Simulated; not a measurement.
# Pb2Ti2O6, r2SCAN: a self-consistent calculation at fixed positions

Program: an electronic-structure code (development build), plane waves with its own PAW datasets. The cell matches entry 9011190 of the Crystallography Open Database, at 0.998 times its volume per atom.

## Input

Lengths are in Å, energies in eV and positions fractional. Keys for the starting density, mixing and convergence are left out.

```yaml
crystal:
  lattice:
    - [3.89206388, 0.0, 0.0]
    - [0.0, 7.78412776, 0.0]
    - [0.0, 0.0, 4.16785583]
  atoms:
    - { symbol: Pb, position: [0.0, 0.0, 0.0] }
    - { symbol: Pb, position: [0.0, 0.5, 0.0] }
    - { symbol: Ti, position: [0.5, 0.25, 0.54] }
    - { symbol: Ti, position: [0.5, 0.75, 0.54] }
    - { symbol: O, position: [0.5, 0.25, 0.118] }
    - { symbol: O, position: [0.5, 0.75, 0.118] }
    - { symbol: O, position: [0.5, 0.0, 0.621] }
    - { symbol: O, position: [0.5, 0.5, 0.621] }
    - { symbol: O, position: [0.0, 0.25, 0.621] }
    - { symbol: O, position: [0.0, 0.75, 0.621] }
kpoints:
  mp_grid: { grid: [5, 3, 4], shift: [0.5, 0.5, 0.0] }
magnetization:
  spin_polarized: true
scf:
  occupations: { method: methfessel_paxton, width: 0.0329 }
hamiltonian:
  pseudopotentials: { kind: paw }
  xc: r2scan
basis:
  ecutwfc: 500
```

## Result

- Free energy: -32271.7768 eV per cell, -3227.1777 eV per atom (its zero depends on the PAW datasets)
- Energy extrapolated to zero smearing: -32271.7768 eV per cell
- Valence electrons: 88
- k-points at the start of the run: 18
- Spin: collinear, with every site's spin moment under 0.01 μB

Electrons near each atom are the smooth valence density's integral over a sphere (radii in Å: Pb 1.40, Ti 1.40, O 0.95). The spheres may overlap, only waves up to 11 Å⁻¹ are summed, and the values aren't ionic charges.

| Atom | Electrons |
|---|---|
| Pb 1 | 11.83 |
| Pb 2 | 11.83 |
| Ti 3 | 12.03 |
| Ti 4 | 12.03 |
| O 5 | 5.74 |
| O 6 | 5.74 |
| O 7 | 5.75 |
| O 8 | 5.75 |
| O 9 | 5.75 |
| O 10 | 5.75 |

Long-wave Fourier components of the smooth valence density, as its integral over the cell times exp(-iG·r), in electrons:

| h k l | d, Å | Re | Im |
|---|---|---|---|
| 0 0 1 | 4.168 | -5.17 | 11.6 |
| 0 2 0 | 3.892 | -8.65 | 0.00 |
| 1 0 0 | 3.892 | -8.65 | 0.00 |
| 0 2 1 | 2.845 | 21.0 | 2.46 |
| 0 2 -1 | 2.845 | 21.0 | -2.46 |
| 1 0 1 | 2.845 | 21.0 | 2.46 |
| 1 0 -1 | 2.845 | 21.0 | -2.46 |
| 1 2 0 | 2.752 | 18.3 | 0.00 |
| 1 -2 0 | 2.752 | 18.3 | 0.00 |
| 1 2 1 | 2.297 | 15.7 | -12.2 |
| 1 2 -1 | 2.297 | 15.7 | 12.2 |
| 1 -2 1 | 2.297 | 15.7 | -12.2 |
| 1 -2 -1 | 2.297 | 15.7 | 12.2 |
| 0 0 2 | 2.084 | 19.2 | -24.2 |

This state isn't known to be the ground state.
